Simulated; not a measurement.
# O8Y2V2, r2SCAN: a self-consistent calculation at fixed positions

Program: an electronic-structure code (development build), plane waves with its own PAW datasets. The cell is disordered. It was generated, and needn't be a real material.

## Input

Lengths are in Å, energies in eV and positions fractional. Keys for the starting density, mixing and convergence are left out.

```yaml
crystal:
  lattice:
    - [6.326578, 0.671633, 0.652434]
    - [-0.951096, 4.927129, -0.660332]
    - [0.445663, 0.262641, 5.383756]
  atoms:
    - { symbol: O, position: [0.819367, 0.968731, 0.951867] }
    - { symbol: O, position: [0.488941, 0.712134, 0.494481] }
    - { symbol: O, position: [0.771948, 0.612787, 0.914619] }
    - { symbol: O, position: [0.815604, 0.828479, 0.34222] }
    - { symbol: O, position: [0.652756, 0.560285, 0.230824] }
    - { symbol: O, position: [0.377673, 0.098307, 0.761713] }
    - { symbol: O, position: [0.70511, 0.084404, 0.569761] }
    - { symbol: O, position: [0.05114, 0.639432, 0.910687] }
    - { symbol: "Y", position: [0.998645, 0.371624, 0.29121] }
    - { symbol: "Y", position: [0.471115, 0.093253, 0.217623] }
    - { symbol: V, position: [0.074403, 0.918404, 0.60043] }
    - { symbol: V, position: [0.406797, 0.552876, 0.892158] }
kpoints:
  mp_grid: { grid: [3, 4, 4], shift: [0.5, 0.5, 0.5] }
magnetization:
  spin_polarized: false
scf:
  occupations: { method: fermi_dirac }
  lower_state_search: "off"
hamiltonian:
  pseudopotentials: { kind: paw }
  xc: r2scan
total_charge: 2
basis:
  ecutwfc: 500
```

## Result

- Free energy: -18097.8040 eV per cell, -1508.1503 eV per atom (its zero depends on the PAW datasets)
- Energy extrapolated to zero smearing: -18097.6100 eV per cell
- Valence electrons: 94
- k-points at the start of the run: 24
- Spin: not polarised

Electrons near each atom are the smooth valence density's integral over a sphere (radii in Å: O 0.95, Y 1.40, V 1.40). The spheres may overlap, only waves up to 11 Å⁻¹ are summed, and the values aren't ionic charges.

| Atom | Electrons |
|---|---|
| O 1 | 5.37 |
| O 2 | 5.37 |
| O 3 | 5.32 |
| O 4 | 5.37 |
| O 5 | 5.42 |
| O 6 | 5.39 |
| O 7 | 5.31 |
| O 8 | 5.42 |
| Y 9 | 8.52 |
| Y 10 | 8.55 |
| V 11 | 11.49 |
| V 12 | 11.41 |

Long-wave Fourier components of the smooth valence density, as its integral over the cell times exp(-iG·r), in electrons:

| h k l | d, Å | Re | Im |
|---|---|---|---|
| 1 0 0 | 6.261 | -2.88 | 6.66 |
| 0 0 1 | 5.294 | 1.38 | 2.51 |
| 0 1 0 | 5.021 | 3.65 | 13.3 |
| 1 0 1 | 4.458 | 6.08 | 0.56 |
| 1 -1 0 | 4.080 | 8.43 | -1.95 |
| 0 1 -1 | 3.801 | -9.71 | -3.53 |
| 1 1 0 | 3.772 | -0.10 | 5.39 |
| 1 0 -1 | 3.725 | -15.3 | -0.58 |
| 1 -1 1 | 3.564 | 5.32 | 3.85 |
| 0 1 1 | 3.503 | -22.6 | 5.47 |
| 1 1 1 | 3.143 | -12.7 | 19.4 |
| 2 0 0 | 3.131 | 11.4 | 6.63 |
| 1 1 -1 | 3.006 | 3.01 | -6.93 |
| 1 -1 -1 | 2.978 | -1.20 | -4.10 |

This state isn't known to be the ground state.
